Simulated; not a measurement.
# EuC2, PBEsol +U with spin-orbit coupling: a self-consistent calculation at fixed positions

Program: an electronic-structure code (development build), plane waves with its own PAW datasets. The cell is strained, with displaced atoms. It was generated, and needn't be a real material.

## Input

Lengths are in Å, energies in eV and positions fractional. Keys for the starting density, mixing and convergence are left out.

```yaml
crystal:
  lattice:
    - [-0.004883, 4.031215, -0.090325]
    - [4.226663, -0.004883, -0.145103]
    - [2.226751, 2.085288, -3.51647]
  atoms:
    - { symbol: Eu, position: [0.952756, 0.963086, 0.053842] }
    - { symbol: C, position: [0.400486, 0.426394, 0.160698] }
    - { symbol: C, position: [0.62955, 0.628096, 0.802849] }
kpoints:
  mp_grid: { grid: [5, 5, 5], shift: [0.0, 0.5, 0.0] }
magnetization:
  noncollinear: true
  spin_orbit: true
scf:
  occupations: { method: fermi_dirac }
hamiltonian:
  pseudopotentials: { kind: paw_fr }
  xc: pbesol
  hubbard:
    projectors: all-electron-ortho-atomic
    sites: [{ species: Eu, l: f, u_eff: 3.75 }]
basis:
  ecutwfc: 420
```

## Result

- Free energy: -9159.7281 eV per cell, -3053.2427 eV per atom (its zero depends on the PAW datasets)
- Energy extrapolated to zero smearing: -9159.6698 eV per cell
- Valence electrons: 25
- k-points at the start of the run: 63
- Spin: spinor wavefunctions, with every site's spin moment under 0.01 μB

Electrons near each atom are the smooth valence density's integral over a sphere (radii in Å: Eu 1.40, C 1.06). The spheres may overlap, only waves up to 11 Å⁻¹ are summed, and the values aren't ionic charges.

| Atom | Electrons |
|---|---|
| Eu 1 | 14.55 |
| C 2 | 4.25 |
| C 3 | 4.28 |

Eigenvalues of the Hubbard occupation matrices (spin and orbital together):

- Eu 1 4f: 0.01 0.01 0.01 0.01 0.01 0.01 0.19 0.19 1.00 1.00 1.00 1.00 1.00 1.00

Long-wave Fourier components of the smooth valence density, as the integral over the cell of the density times exp(-iG·r), in electrons:

| h k l | d, Å | Re | Im |
|---|---|---|---|
| 0 1 1 | 3.698 | 6.12 | -0.90 |
| 1 0 1 | 3.532 | 5.80 | -0.55 |
| 0 1 0 | 3.477 | 6.17 | 3.23 |
| 1 0 0 | 3.399 | 6.19 | 3.48 |
| 0 0 1 | 3.390 | 12.0 | -3.26 |
| 1 -1 0 | 2.920 | 14.0 | 0.97 |
| 1 1 1 | 2.907 | 13.6 | 1.08 |
| 1 1 2 | 2.298 | 9.12 | -1.11 |
| 1 -1 -1 | 2.230 | 7.46 | 2.68 |
| 1 -1 1 | 2.196 | 8.03 | -1.54 |
| 1 1 0 | 2.126 | 6.23 | 3.12 |
| 0 2 1 | 2.110 | 9.04 | 0.18 |
| 0 1 2 | 2.052 | 5.64 | -2.62 |
| 2 0 1 | 2.014 | 8.16 | 1.33 |

A later search on this cell and these settings reached a lower state, so the state above isn't the ground state.
